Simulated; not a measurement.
# Lu4S7SeMg2, r2SCAN: a self-consistent calculation at fixed positions

Program: an electronic-structure code (development build), plane waves with its own PAW datasets. The cell is a crystal's, with a point defect. It was generated, and needn't be a real material.

## Input

Lengths are in Å, energies in eV and positions fractional. Keys for the starting density, mixing and convergence are left out.

```yaml
crystal:
  lattice:
    - [-0.011452, 5.336444, 5.460784]
    - [5.288589, 0.056844, 5.392488]
    - [5.30431, 5.283869, 0.041123]
  atoms:
    - { symbol: Lu, position: [0.632275, 0.614723, 0.60459] }
    - { symbol: Lu, position: [0.148627, 0.625655, 0.599485] }
    - { symbol: Lu, position: [0.651567, 0.621312, 0.086323] }
    - { symbol: Lu, position: [0.621376, 0.113015, 0.657283] }
    - { symbol: S, position: [0.387817, 0.386432, 0.357153] }
    - { symbol: Se, position: [0.351519, 0.888355, 0.89216] }
    - { symbol: S, position: [0.363563, 0.36611, 0.897228] }
    - { symbol: S, position: [0.846735, 0.385592, 0.899519] }
    - { symbol: S, position: [0.88066, 0.381926, 0.362275] }
    - { symbol: S, position: [0.862495, 0.891778, 0.877466] }
    - { symbol: S, position: [0.387762, 0.871003, 0.387577] }
    - { symbol: S, position: [0.876061, 0.868142, 0.36966] }
    - { symbol: Mg, position: [0.992862, 0.989932, 0.009884] }
    - { symbol: Mg, position: [0.262453, 0.252239, 0.250678] }
kpoints:
  mp_grid: { grid: [3, 3, 3], shift: [0.5, 0.5, 0.0] }
magnetization:
  spin_polarized: false
scf:
  occupations: { method: gaussian, width: 0.2729 }
  lower_state_search: "off"
hamiltonian:
  pseudopotentials: { kind: paw }
  xc: r2scan
basis:
  ecutwfc: 500
```

## Result

- Free energy: -74672.7810 eV per cell, -5333.7701 eV per atom (its zero depends on the PAW datasets)
- Energy extrapolated to zero smearing: -74672.7810 eV per cell
- Valence electrons: 178
- k-points at the start of the run: 14
- Spin: not polarised

Electrons near each atom are the smooth valence density's integral over a sphere (radii in Å: Lu 1.40, S 1.32, Se 1.40, Mg 1.40). The spheres may overlap, only waves up to 11 Å⁻¹ are summed, and the values aren't ionic charges.

| Atom | Electrons |
|---|---|
| Lu 1 | 22.96 |
| Lu 2 | 22.84 |
| Lu 3 | 23.17 |
| Lu 4 | 22.93 |
| S 5 | 5.54 |
| Se 6 | 15.37 |
| S 7 | 5.54 |
| S 8 | 5.63 |
| S 9 | 5.51 |
| S 10 | 5.60 |
| S 11 | 5.57 |
| S 12 | 5.53 |
| Mg 13 | 9.61 |
| Mg 14 | 9.51 |

Long-wave Fourier components of the smooth valence density, as its integral over the cell times exp(-iG·r), in electrons:

| h k l | d, Å | Re | Im |
|---|---|---|---|
| 1 0 0 | 6.204 | -28.9 | 16.6 |
| 1 1 1 | 6.186 | -17.2 | -26.6 |
| 0 0 1 | 6.123 | -10.7 | 28.1 |
| 0 1 0 | 6.100 | -15.7 | 29.2 |
| 1 1 0 | 5.405 | -0.69 | -7.86 |
| 0 1 1 | 5.302 | 6.11 | 9.13 |
| 1 0 1 | 5.281 | -3.18 | -8.49 |
| 2 1 1 | 3.817 | 6.64 | -3.49 |
| 1 0 -1 | 3.795 | 8.43 | 12.3 |
| 1 2 1 | 3.776 | 24.3 | -0.44 |
| 1 1 2 | 3.743 | 24.4 | -18.2 |
| 1 -1 0 | 3.740 | 6.76 | -5.49 |
| 0 1 -1 | 3.739 | 24.9 | -7.20 |
| 2 1 0 | 3.270 | 35.2 | 27.9 |

This state isn't known to be the ground state.
